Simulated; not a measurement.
# Tm2Ru4, r2SCAN: a self-consistent calculation at fixed positions

Program: an electronic-structure code (development build), plane waves with its own PAW datasets. The cell is a known structure type with other elements put in, then strained and with its atoms displaced. It was generated, and needn't be a real material.

## Input

Lengths are in Å, energies in eV and positions fractional. Keys for the starting density, mixing and convergence are left out.

```yaml
crystal:
  lattice:
    - [0.04124, 3.89839, 3.823631]
    - [3.889151, 0.017149, 3.847721]
    - [3.83009, 3.863419, 0.076211]
  atoms:
    - { symbol: Tm, position: [0.009793, 0.997724, 0.991595] }
    - { symbol: Tm, position: [0.251984, 0.236849, 0.285484] }
    - { symbol: Ru, position: [0.636182, 0.619598, 0.623971] }
    - { symbol: Ru, position: [0.117218, 0.621623, 0.653248] }
    - { symbol: Ru, position: [0.589023, 0.64746, 0.151398] }
    - { symbol: Ru, position: [0.611286, 0.127047, 0.638966] }
kpoints:
  mp_grid: { grid: [4, 4, 4], shift: [0.5, 0.0, 0.0] }
magnetization:
  spin_polarized: false
scf:
  occupations: { method: gaussian, width: 0.1059 }
  lower_state_search: standard
hamiltonian:
  pseudopotentials: { kind: paw }
  xc: r2scan
basis:
  ecutwfc: 500
```

## Result

- Free energy: -49406.8935 eV per cell, -8234.4822 eV per atom (its zero depends on the PAW datasets)
- Energy extrapolated to zero smearing: -49406.8003 eV per cell
- Valence electrons: 110
- k-points at the start of the run: 32
- Spin: not polarised

Electrons near each atom are the smooth valence density's integral over a sphere (radii in Å: Tm 1.40, Ru 1.40). The spheres may overlap, only waves up to 11 Å⁻¹ are summed, and the values aren't ionic charges.

| Atom | Electrons |
|---|---|
| Tm 1 | 20.90 |
| Tm 2 | 20.90 |
| Ru 3 | 15.12 |
| Ru 4 | 15.13 |
| Ru 5 | 15.13 |
| Ru 6 | 15.11 |

Long-wave Fourier components of the smooth valence density, as its integral over the cell times exp(-iG·r), in electrons:

| h k l | d, Å | Re | Im |
|---|---|---|---|
| 1 1 1 | 4.482 | 2.49 | 2.58 |
| 0 1 0 | 4.455 | 3.39 | -0.19 |
| 1 0 0 | 4.417 | -0.59 | -4.24 |
| 0 0 1 | 4.363 | -2.20 | 1.11 |
| 1 0 1 | 3.872 | 0.53 | 3.91 |
| 0 1 1 | 3.838 | 3.49 | 3.22 |
| 1 1 0 | 3.796 | -1.08 | -2.09 |
| 1 2 1 | 2.735 | 29.3 | -3.23 |
| 1 -1 0 | 2.732 | 28.9 | -1.43 |
| 2 1 1 | 2.729 | 29.3 | 0.01 |
| 1 1 2 | 2.719 | 28.3 | -5.55 |
| 0 1 -1 | 2.692 | 28.5 | 4.92 |
| 1 0 -1 | 2.664 | 29.4 | -2.98 |
| 2 1 2 | 2.340 | 16.8 | -24.3 |

This state isn't known to be the ground state.
